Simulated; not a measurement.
# Ba2CaOsO6, r2SCAN: a self-consistent calculation at fixed positions

Program: an electronic-structure code (development build), plane waves with its own PAW datasets. The cell is strained, with displaced atoms. It was generated, and needn't be a real material.

## Input

Lengths are in Å, energies in eV and positions fractional. Keys for the starting density, mixing and convergence are left out.

```yaml
crystal:
  lattice:
    - [0.042955, 4.046722, 4.123481]
    - [4.216444, -0.004899, 4.171335]
    - [4.254883, 4.133015, -0.043338]
  atoms:
    - { symbol: Ba, position: [0.228796, 0.257127, 0.256633] }
    - { symbol: Ba, position: [0.770297, 0.736927, 0.74537] }
    - { symbol: Ca, position: [0.507434, 0.482742, 0.482961] }
    - { symbol: Os, position: [0.011871, 0.000464, 0.978143] }
    - { symbol: O, position: [0.759341, 0.219613, 0.251851] }
    - { symbol: O, position: [0.241304, 0.787389, 0.186626] }
    - { symbol: O, position: [0.236232, 0.751798, 0.784353] }
    - { symbol: O, position: [0.770666, 0.222022, 0.801748] }
    - { symbol: O, position: [0.206718, 0.253986, 0.757243] }
    - { symbol: O, position: [0.753227, 0.777083, 0.251077] }
kpoints:
  mp_grid: { grid: [4, 4, 4], shift: [0.0, 0.5, 0.0] }
magnetization:
  spin_polarized: false
scf:
  occupations: { method: fermi_dirac }
  lower_state_search: "off"
hamiltonian:
  pseudopotentials: { kind: paw }
  xc: r2scan
basis:
  ecutwfc: 500
```

## Result

- Free energy: -28567.8948 eV per cell, -2856.7895 eV per atom (its zero depends on the PAW datasets)
- Energy extrapolated to zero smearing: -28567.7991 eV per cell
- Valence electrons: 82
- k-points at the start of the run: 32
- Spin: not polarised

Electrons near each atom are the smooth valence density's integral over a sphere (radii in Å: Ba 1.40, Ca 1.40, Os 1.40, O 0.95). The spheres may overlap, only waves up to 11 Å⁻¹ are summed, and the values aren't ionic charges.

| Atom | Electrons |
|---|---|
| Ba 1 | 7.36 |
| Ba 2 | 7.37 |
| Ca 3 | 8.86 |
| Os 4 | 16.45 |
| O 5 | 5.72 |
| O 6 | 5.83 |
| O 7 | 5.76 |
| O 8 | 5.89 |
| O 9 | 5.79 |
| O 10 | 5.70 |

Long-wave Fourier components of the smooth valence density, as the integral over the cell of the density times exp(-iG·r), in electrons:

| h k l | d, Å | Re | Im |
|---|---|---|---|
| 0 0 1 | 4.866 | 9.31 | 0.73 |
| 0 1 0 | 4.806 | 7.98 | -0.89 |
| 1 1 1 | 4.798 | 10.6 | -0.70 |
| 1 0 0 | 4.732 | 9.49 | -0.29 |
| 0 1 1 | 4.214 | 17.8 | 1.93 |
| 1 1 0 | 4.168 | 18.0 | -0.58 |
| 1 0 1 | 4.091 | 19.2 | 1.16 |
| 1 2 1 | 2.965 | 12.2 | 1.85 |
| 1 1 2 | 2.964 | 13.3 | 4.15 |
| 1 0 -1 | 2.961 | 11.6 | -5.78 |
| 0 1 -1 | 2.953 | 13.1 | 1.95 |
| 1 -1 0 | 2.907 | 11.8 | 1.14 |
| 2 1 1 | 2.888 | 12.4 | 0.18 |
| 0 1 2 | 2.550 | 4.41 | 1.04 |

This state isn't known to be the ground state.
